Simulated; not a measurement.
# Os2Te4, HSE06: a self-consistent calculation at fixed positions

Program: an electronic-structure code (development build), plane waves with its own PAW datasets. The cell is a known structure type with other elements put in, then strained and with its atoms displaced. It was generated, and needn't be a real material.

## Input

Lengths are in Å, energies in eV and positions fractional. Keys for the starting density, mixing and convergence are left out.

```yaml
crystal:
  lattice:
    - [6.325755, 0.031687, -0.021749]
    - [0.036098, 6.978116, 0.031594]
    - [-0.011894, 0.015167, 3.398602]
  atoms:
    - { symbol: Os, position: [0.005461, 0.008723, 0.994236], spin: 2.0 }
    - { symbol: Os, position: [0.499759, 0.497609, 0.491305], spin: 2.0 }
    - { symbol: Te, position: [0.166002, 0.368069, 0.99128] }
    - { symbol: Te, position: [0.829229, 0.633331, 0.998095] }
    - { symbol: Te, position: [0.678015, 0.126518, 0.507888] }
    - { symbol: Te, position: [0.330895, 0.868827, 0.509767] }
kpoints:
  mp_grid: { grid: [2, 2, 3], shift: [0, 0, 0] }
magnetization:
  spin_polarized: true
scf:
  occupations: { method: fermi_dirac, width: 0.0739 }
hamiltonian:
  pseudopotentials: { kind: paw }
  xc: hse06
basis:
  ecutwfc: 420
```

## Result

The hybrid ran on the mesh above. Its free energy and density were then corrected to a 3×3×5 mesh, by adding the change that a PBE run showed between the two meshes.

- Free energy: -50706.1555 eV per cell, -8451.0259 eV per atom (its zero depends on the PAW datasets)
- Valence electrons: 96
- k-points at the start of the run: 8
- Spin: collinear, with every site's spin moment under 0.01 μB

Electrons near each atom are the smooth valence density's integral over a sphere (radii in Å: Os 1.40, Te 1.40). The spheres may overlap, only waves up to 11 Å⁻¹ are summed, and the values aren't ionic charges.

| Atom | Electrons |
|---|---|
| Os 1 | 14.67 |
| Os 2 | 14.61 |
| Te 3 | 14.08 |
| Te 4 | 14.05 |
| Te 5 | 14.07 |
| Te 6 | 14.06 |

Long-wave Fourier components of the smooth valence density, as its integral over the cell times exp(-iG·r), in electrons:

| h k l | d, Å | Re | Im |
|---|---|---|---|
| 0 1 0 | 6.978 | 0.47 | -0.64 |
| 1 0 0 | 6.325 | 0.79 | 0.06 |
| 1 1 0 | 4.710 | 8.92 | -1.29 |
| 1 -1 0 | 4.663 | 9.08 | 1.25 |
| 0 2 0 | 3.489 | 17.8 | -0.87 |
| 0 0 1 | 3.398 | 0.01 | 1.64 |
| 2 0 0 | 3.163 | -2.10 | -0.29 |
| 1 2 0 | 3.068 | 32.7 | -1.53 |
| 0 1 1 | 3.066 | -7.13 | 0.64 |
| 0 1 -1 | 3.045 | -7.55 | -1.63 |
| 1 -2 0 | 3.042 | -33.5 | 1.50 |
| 1 0 -1 | 3.002 | 35.4 | -1.07 |
| 1 0 1 | 2.985 | 36.1 | 0.27 |
| 2 1 0 | 2.892 | -23.1 | -0.62 |

This state isn't known to be the ground state.
